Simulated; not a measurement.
# MgB2, r2SCAN: a self-consistent calculation at fixed positions

Program: an electronic-structure code (development build), plane waves with its own PAW datasets. The cell is a known structure type with other elements put in, at an estimated volume, with no exact symmetry. It was generated, and needn't be a real material.

## Input

Lengths are in Å, energies in eV and positions fractional. Keys for the starting density, mixing and convergence are left out.

```yaml
crystal:
  lattice:
    - [3.17773666, -0.08817392, 0.00123583]
    - [-1.66522904, 2.82282431, 0.0368361]
    - [0.00141152, 0.0493882, 3.50411338]
  atoms:
    - { symbol: Mg, position: [0.972739, 0.013536, 0.992277] }
    - { symbol: B, position: [0.334581, 0.665362, 0.4937] }
    - { symbol: B, position: [0.664834, 0.34545, 0.500526] }
kpoints:
  mp_grid: { grid: [7, 6, 5], shift: [0.0, 0.0, 0.5] }
magnetization:
  spin_polarized: false
scf:
  occupations: { method: fermi_dirac }
  lower_state_search: "off"
hamiltonian:
  pseudopotentials: { kind: paw }
  xc: r2scan
basis:
  ecutwfc: 500
```

## Result

- Free energy: -2239.8335 eV per cell, -746.6112 eV per atom (its zero depends on the PAW datasets)
- Energy extrapolated to zero smearing: -2239.8191 eV per cell
- Valence electrons: 16
- k-points at the start of the run: 106
- Spin: not polarised

Electrons near each atom are the smooth valence density's integral over a sphere (radii in Å: Mg 1.40, B 1.15). The spheres may overlap, only waves up to 11 Å⁻¹ are summed, and the values aren't ionic charges.

| Atom | Electrons |
|---|---|
| Mg 1 | 9.20 |
| B 2 | 3.03 |
| B 3 | 3.02 |

Long-wave Fourier components of the smooth valence density, as its integral over the cell times exp(-iG·r), in electrons:

| h k l | d, Å | Re | Im |
|---|---|---|---|
| 0 0 1 | 3.503 | 4.04 | 0.31 |
| 1 -1 0 | 2.823 | 5.51 | 1.73 |
| 0 1 0 | 2.775 | 5.47 | -0.54 |
| 1 0 0 | 2.692 | 5.47 | 1.16 |
| 1 -1 -1 | 2.212 | 6.59 | 1.27 |
| 0 1 1 | 2.205 | 6.88 | -0.24 |
| 1 -1 1 | 2.185 | 6.43 | 1.85 |
| 1 0 1 | 2.150 | 6.48 | 1.32 |
| 0 1 -1 | 2.146 | 6.61 | -0.83 |
| 1 0 -1 | 2.119 | 6.53 | 0.72 |
| 0 0 2 | 1.752 | 5.76 | 0.52 |
| 1 -2 0 | 1.638 | 4.83 | 1.68 |
| 2 -1 0 | 1.587 | 4.43 | 2.01 |
| 1 1 0 | 1.561 | 4.80 | 0.41 |

This state isn't known to be the ground state.
